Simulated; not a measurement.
# Ti2Cl10Ca2, r2SCAN: a self-consistent calculation at fixed positions

Program: an electronic-structure code (development build), plane waves with its own PAW datasets. The cell is a known structure type with other elements put in, then strained and with its atoms displaced. It was generated, and needn't be a real material.

## Input

Lengths are in Å, energies in eV and positions fractional. Keys for the starting density, mixing and convergence are left out.

```yaml
crystal:
  lattice:
    - [3.64949, 4.143315, 4.314511]
    - [3.664584, -4.158492, 4.316337]
    - [4.134736, -0.005545, -8.642847]
  atoms:
    - { symbol: Ti, position: [0.007825, 0.011747, 0.992957] }
    - { symbol: Ti, position: [0.016066, 0.004205, 0.512333] }
    - { symbol: Cl, position: [0.890095, 0.121156, 0.7919] }
    - { symbol: Cl, position: [0.094541, 0.907919, 0.262538] }
    - { symbol: Cl, position: [0.747269, 0.266023, 0.455026] }
    - { symbol: Cl, position: [0.712993, 0.263528, 0.028655] }
    - { symbol: Cl, position: [0.297264, 0.693428, 0.530506] }
    - { symbol: Cl, position: [0.329331, 0.671695, 0.983666] }
    - { symbol: Cl, position: [0.742341, 0.787291, 0.365825] }
    - { symbol: Cl, position: [0.125142, 0.269414, 0.145832] }
    - { symbol: Cl, position: [0.264042, 0.233703, 0.643741] }
    - { symbol: Cl, position: [0.800311, 0.784882, 0.87451] }
    - { symbol: Ca, position: [0.540364, 0.448042, 0.764238] }
    - { symbol: Ca, position: [0.494864, 0.572617, 0.284472] }
kpoints:
  mp_grid: { grid: [3, 3, 2], shift: [0.5, 0.5, 0.0] }
magnetization:
  spin_polarized: false
scf:
  occupations: { method: fermi_dirac, width: 0.1144 }
  lower_state_search: "off"
hamiltonian:
  pseudopotentials: { kind: paw }
  xc: r2scan
basis:
  ecutwfc: 500
```

## Result

- Free energy: -19514.0489 eV per cell, -1393.8606 eV per atom (its zero depends on the PAW datasets)
- Energy extrapolated to zero smearing: -19513.8076 eV per cell
- Valence electrons: 114
- k-points at the start of the run: 10
- Spin: not polarised

Electrons near each atom are the smooth valence density's integral over a sphere (radii in Å: Ti 1.40, Cl 1.28, Ca 1.40). The spheres may overlap, only waves up to 11 Å⁻¹ are summed, and the values aren't ionic charges.

| Atom | Electrons |
|---|---|
| Ti 1 | 11.38 |
| Ti 2 | 10.71 |
| Cl 3 | 6.40 |
| Cl 4 | 6.25 |
| Cl 5 | 6.29 |
| Cl 6 | 6.33 |
| Cl 7 | 6.26 |
| Cl 8 | 6.24 |
| Cl 9 | 6.29 |
| Cl 10 | 6.34 |
| Cl 11 | 6.26 |
| Cl 12 | 6.29 |
| Ca 13 | 8.32 |
| Ca 14 | 8.35 |

Long-wave Fourier components of the smooth valence density, as its integral over the cell times exp(-iG·r), in electrons:

| h k l | d, Å | Re | Im |
|---|---|---|---|
| 0 0 1 | 8.742 | 0.56 | -0.12 |
| 0 1 0 | 6.480 | 11.4 | -2.12 |
| 1 0 0 | 6.458 | 13.2 | 3.07 |
| 0 1 -1 | 5.987 | -9.12 | -3.20 |
| 1 0 -1 | 5.984 | 6.83 | 5.36 |
| 1 1 -1 | 5.548 | 9.07 | 0.36 |
| 1 1 0 | 5.161 | 46.3 | -4.41 |
| 0 1 1 | 4.668 | 8.42 | -2.37 |
| 1 0 1 | 4.652 | 0.83 | 1.65 |
| 0 0 2 | 4.371 | 10.9 | 7.47 |
| 1 1 -2 | 4.319 | 21.8 | -4.71 |
| 1 -1 0 | 4.151 | 32.9 | 8.35 |
| 1 0 -2 | 4.151 | 38.1 | 2.01 |
| 0 1 -2 | 4.147 | 34.2 | -0.08 |

This state isn't known to be the ground state.
